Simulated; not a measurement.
# Ga2Ni4Hf2, PBE: a self-consistent calculation at fixed positions

Program: an electronic-structure code (development build), plane waves with its own PAW datasets. The cell is strained, with displaced atoms. It was generated, and needn't be a real material.

## Input

Lengths are in Å, energies in eV and positions fractional. Keys for the starting density, mixing and convergence are left out.

```yaml
crystal:
  lattice:
    - [-2.972391, 0.01624, 2.964817]
    - [2.988111, 0.002649, 2.980537]
    - [-0.013592, 5.946998, 0.018889]
  atoms:
    - { symbol: Ga, position: [0.032034, 0.01056, 0.963732] }
    - { symbol: Ga, position: [0.491271, 0.462036, 0.523086] }
    - { symbol: Ni, position: [0.99296, 0.575718, 0.205691] }
    - { symbol: Ni, position: [0.427591, 0.996779, 0.742108] }
    - { symbol: Ni, position: [0.972212, 0.540337, 0.750379] }
    - { symbol: Ni, position: [0.528832, 0.020241, 0.294847] }
    - { symbol: Hf, position: [0.954971, 0.999875, 0.533254] }
    - { symbol: Hf, position: [0.545061, 0.537525, 0.997304] }
kpoints:
  mp_grid: { grid: [4, 4, 3], shift: [0.5, 0.0, 0.0] }
magnetization:
  spin_polarized: false
scf:
  occupations: { method: fermi_dirac }
  lower_state_search: "off"
hamiltonian:
  pseudopotentials: { kind: paw }
  xc: pbe
basis:
  ecutwfc: 420
```

## Result

- Free energy: -62368.7248 eV per cell, -7796.0906 eV per atom (its zero depends on the PAW datasets)
- Energy extrapolated to zero smearing: -62368.6392 eV per cell
- Valence electrons: 150
- k-points at the start of the run: 24
- Spin: not polarised

Electrons near each atom are the smooth valence density's integral over a sphere (radii in Å: Ga 1.40, Ni 1.38, Hf 1.40). The spheres may overlap, only waves up to 11 Å⁻¹ are summed, and the values aren't ionic charges.

| Atom | Electrons |
|---|---|
| Ga 1 | 12.72 |
| Ga 2 | 12.53 |
| Ni 3 | 18.03 |
| Ni 4 | 18.45 |
| Ni 5 | 18.40 |
| Ni 6 | 17.99 |
| Hf 7 | 24.58 |
| Hf 8 | 24.41 |

Long-wave Fourier components of the smooth valence density, as the integral over the cell of the density times exp(-iG·r), in electrons:

| h k l | d, Å | Re | Im |
|---|---|---|---|
| 0 0 1 | 5.947 | -0.53 | 10.8 |
| 0 1 0 | 4.221 | 2.97 | 11.0 |
| 1 0 0 | 4.198 | 1.41 | 8.31 |
| 0 1 1 | 3.444 | -25.3 | 11.9 |
| 1 0 1 | 3.442 | -1.97 | 3.78 |
| 0 1 -1 | 3.440 | -27.4 | 4.94 |
| 1 0 -1 | 3.417 | -14.6 | -6.75 |
| 1 -1 0 | 2.980 | 1.80 | -16.4 |
| 0 0 2 | 2.973 | -0.20 | -6.26 |
| 1 1 0 | 2.973 | -1.86 | 1.14 |
| 1 -1 1 | 2.669 | 6.81 | -0.09 |
| 1 1 1 | 2.666 | 12.7 | -11.1 |
| 1 -1 -1 | 2.659 | -2.95 | -12.7 |
| 1 1 -1 | 2.652 | -13.6 | -21.4 |

This state isn't known to be the ground state. Spin polarisation was switched off, and a magnetic state may lie much lower.
